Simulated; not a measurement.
# SnSe4Cu2Hg, PBE: a self-consistent calculation at fixed positions

Program: an electronic-structure code (development build), plane waves with its own PAW datasets. The cell is strained, with displaced atoms. It was generated, and needn't be a real material.

## Input

Lengths are in Å, energies in eV and positions fractional. Keys for the starting density, mixing and convergence are left out.

```yaml
crystal:
  lattice:
    - [0.013012, 6.014337, -0.016813]
    - [5.930726, 0.013012, -0.001586]
    - [2.973422, 3.030142, -5.849752]
  atoms:
    - { symbol: Sn, position: [0.513777, 0.483374, 0.008937] }
    - { symbol: Se, position: [0.409192, 0.403682, 0.723688] }
    - { symbol: Se, position: [0.577734, 0.101936, 0.28899] }
    - { symbol: Se, position: [0.904831, 0.881148, 0.71244] }
    - { symbol: Se, position: [0.148371, 0.595658, 0.270783] }
    - { symbol: Cu, position: [0.753096, 0.203379, 0.523555] }
    - { symbol: Cu, position: [0.242705, 0.766191, 0.4959] }
    - { symbol: Hg, position: [0.987648, 0.992253, 0.9973] }
kpoints:
  mp_grid: { grid: [4, 4, 3], shift: [0.5, 0.5, 0.0] }
magnetization:
  spin_polarized: false
scf:
  occupations: { method: fermi_dirac, width: 0.0317 }
  lower_state_search: "off"
hamiltonian:
  pseudopotentials: { kind: paw }
  xc: pbe
basis:
  ecutwfc: 420
```

## Result

- Free energy: -54966.0185 eV per cell, -6870.7523 eV per atom (its zero depends on the PAW datasets)
- Energy extrapolated to zero smearing: -54966.0185 eV per cell
- Valence electrons: 136
- k-points at the start of the run: 24
- Spin: not polarised

Electrons near each atom are the smooth valence density's integral over a sphere (radii in Å: Sn 1.40, Se 1.40, Cu 1.40, Hg 1.40). The spheres may overlap, only waves up to 11 Å⁻¹ are summed, and the values aren't ionic charges.

| Atom | Electrons |
|---|---|
| Sn 1 | 12.30 |
| Se 2 | 14.98 |
| Se 3 | 15.11 |
| Se 4 | 15.16 |
| Se 5 | 15.03 |
| Cu 6 | 18.44 |
| Cu 7 | 18.68 |
| Hg 8 | 18.51 |

Long-wave Fourier components of the smooth valence density, as its integral over the cell times exp(-iG·r), in electrons:

| h k l | d, Å | Re | Im |
|---|---|---|---|
| 0 0 1 | 5.840 | -16.8 | 1.73 |
| 1 0 1 | 5.359 | -2.27 | 5.96 |
| 1 0 0 | 5.335 | 2.52 | -2.07 |
| 0 1 1 | 5.289 | -1.53 | -0.28 |
| 0 1 0 | 5.287 | 10.8 | 1.37 |
| 1 1 1 | 4.232 | -7.20 | 4.42 |
| 1 -1 0 | 4.214 | -5.76 | 1.05 |
| 1 1 2 | 3.434 | 52.2 | -45.5 |
| 1 -1 1 | 3.423 | 55.1 | 39.9 |
| 1 1 0 | 3.420 | 54.4 | 49.8 |
| 1 -1 -1 | 3.411 | 48.4 | -46.4 |
| 1 0 2 | 3.277 | 14.8 | 2.62 |
| 1 0 -1 | 3.260 | 11.3 | -2.16 |
| 0 1 2 | 3.256 | 10.8 | 1.27 |

This state isn't known to be the ground state.
